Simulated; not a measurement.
# F8Na2Au2, r2SCAN: a self-consistent calculation at fixed positions

Program: an electronic-structure code (development build), plane waves with its own PAW datasets. The cell is a known structure type with other elements put in, at an estimated volume, with no exact symmetry. It was generated, and needn't be a real material.

## Input

Lengths are in Å, energies in eV and positions fractional. Keys for the starting density, mixing and convergence are left out.

```yaml
crystal:
  lattice:
    - [-0.13729424, 5.65277375, -0.06397763]
    - [5.50916793, -0.13729424, -0.01745089]
    - [2.70216562, 2.81723698, -5.27786779]
  atoms:
    - { symbol: F, position: [0.80418, 0.318039, 0.713057] }
    - { symbol: F, position: [0.330248, 0.467908, 0.731534] }
    - { symbol: F, position: [0.452945, 0.940068, 0.728861] }
    - { symbol: F, position: [0.950599, 0.799411, 0.73092] }
    - { symbol: F, position: [0.674624, 0.526064, 0.310981] }
    - { symbol: F, position: [0.1929, 0.674344, 0.266968] }
    - { symbol: F, position: [0.04823, 0.207515, 0.255132] }
    - { symbol: F, position: [0.542496, 0.02665, 0.286792] }
    - { symbol: Na, position: [0.251079, 0.228625, 0.498121] }
    - { symbol: Na, position: [0.757835, 0.746205, 0.493984] }
    - { symbol: Au, position: [0.507147, 0.999967, 0.983569] }
    - { symbol: Au, position: [0.996176, 0.499481, 0.995145] }
kpoints:
  mp_grid: { grid: [4, 4, 4], shift: [0.5, 0.5, 0.5] }
magnetization:
  spin_polarized: false
scf:
  occupations: { method: fermi_dirac }
  lower_state_search: "off"
hamiltonian:
  pseudopotentials: { kind: paw }
  xc: r2scan
basis:
  ecutwfc: 500
```

## Result

- Free energy: -35780.9622 eV per cell, -2981.7468 eV per atom (its zero depends on the PAW datasets)
- Energy extrapolated to zero smearing: -35780.9621 eV per cell
- Valence electrons: 112
- k-points at the start of the run: 32
- Spin: not polarised

Electrons near each atom are the smooth valence density's integral over a sphere (radii in Å: F 0.96, Na 1.40, Au 1.40). The spheres may overlap, only waves up to 11 Å⁻¹ are summed, and the values aren't ionic charges.

| Atom | Electrons |
|---|---|
| F 1 | 6.72 |
| F 2 | 6.67 |
| F 3 | 6.69 |
| F 4 | 6.71 |
| F 5 | 6.65 |
| F 6 | 6.69 |
| F 7 | 6.70 |
| F 8 | 6.65 |
| Na 9 | 8.34 |
| Na 10 | 8.44 |
| Au 11 | 17.92 |
| Au 12 | 17.82 |

Long-wave Fourier components of the smooth valence density, as the integral over the cell of the density times exp(-iG·r), in electrons:

| h k l | d, Å | Re | Im |
|---|---|---|---|
| 0 0 1 | 5.236 | 6.79 | 1.98 |
| 1 0 1 | 5.018 | 0.59 | -3.25 |
| 1 0 0 | 4.923 | -1.43 | 1.08 |
| 0 1 1 | 4.886 | -1.25 | 0.84 |
| 0 1 0 | 4.858 | -1.45 | 0.89 |
| 1 -1 0 | 4.042 | -23.4 | -0.05 |
| 1 1 1 | 3.848 | -21.7 | 2.03 |
| 1 -1 1 | 3.217 | -34.1 | 2.00 |
| 1 -1 -1 | 3.183 | -37.9 | 4.41 |
| 1 1 2 | 3.131 | -36.3 | -6.21 |
| 1 1 0 | 3.071 | -35.4 | -1.31 |
| 1 0 2 | 3.000 | -1.26 | -2.55 |
| 0 1 2 | 2.957 | -0.66 | -0.42 |
| 1 0 -1 | 2.939 | 2.51 | -0.03 |

This state isn't known to be the ground state.
